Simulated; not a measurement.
# Al2CsLiSi2, PBE: a self-consistent calculation at fixed positions

Program: an electronic-structure code (development build), plane waves with its own PAW datasets. The cell is a crystal's, with a point defect. It was generated, and needn't be a real material.

## Input

Lengths are in Å, energies in eV and positions fractional. Keys for the starting density, mixing and convergence are left out.

```yaml
crystal:
  lattice:
    - [-3.259313, 0.020227, 3.300005]
    - [3.282275, 0.00999, 3.322966]
    - [-0.010237, 6.623278, 0.030216]
  atoms:
    - { symbol: Al, position: [0.00578, 0.994469, 0.994804] }
    - { symbol: Al, position: [0.491858, 0.527392, 0.499607] }
    - { symbol: Cs, position: [0.001529, 0.996524, 0.505868] }
    - { symbol: Li, position: [0.49383, 0.517634, 0.012256] }
    - { symbol: Si, position: [0.011985, 0.502125, 0.260199] }
    - { symbol: Si, position: [0.489333, 0.007398, 0.730805] }
kpoints:
  mp_grid: { grid: [4, 4, 3], shift: [0.0, 0.5, 0.0] }
magnetization:
  spin_polarized: false
scf:
  occupations: { method: gaussian, width: 0.0462 }
  lower_state_search: "off"
hamiltonian:
  pseudopotentials: { kind: paw }
  xc: pbe
basis:
  ecutwfc: 420
```

## Result

- Free energy: -8218.3242 eV per cell, -1369.7207 eV per atom (its zero depends on the PAW datasets)
- Energy extrapolated to zero smearing: -8218.3229 eV per cell
- Valence electrons: 26
- k-points at the start of the run: 24
- Spin: not polarised

Electrons near each atom are the smooth valence density's integral over a sphere (radii in Å: Al 1.40, Cs 1.40, Li 1.40, Si 1.40). The spheres may overlap, only waves up to 11 Å⁻¹ are summed, and the values aren't ionic charges.

| Atom | Electrons |
|---|---|
| Al 1 | 1.78 |
| Al 2 | 1.86 |
| Cs 3 | 6.93 |
| Li 4 | 2.45 |
| Si 5 | 3.16 |
| Si 6 | 3.20 |

Long-wave Fourier components of the smooth valence density, as its integral over the cell times exp(-iG·r), in electrons:

| h k l | d, Å | Re | Im |
|---|---|---|---|
| 0 0 1 | 6.623 | -4.99 | 0.09 |
| 0 1 0 | 4.670 | 3.36 | 0.60 |
| 1 0 0 | 4.638 | 3.28 | -0.62 |
| 0 1 1 | 3.824 | -4.35 | 4.12 |
| 1 0 1 | 3.814 | -4.29 | -3.35 |
| 0 1 -1 | 3.809 | -4.59 | -4.09 |
| 1 0 -1 | 3.784 | -4.21 | 3.29 |
| 0 0 2 | 3.312 | 4.08 | -0.65 |
| 1 1 0 | 3.311 | 4.03 | -0.09 |
| 1 -1 0 | 3.271 | 3.93 | 0.23 |
| 1 1 1 | 2.973 | -0.77 | -0.13 |
| 1 1 -1 | 2.951 | -0.98 | -0.10 |
| 1 -1 1 | 2.936 | -0.66 | 0.24 |
| 1 -1 -1 | 2.929 | -1.03 | 0.26 |

This state isn't known to be the ground state.
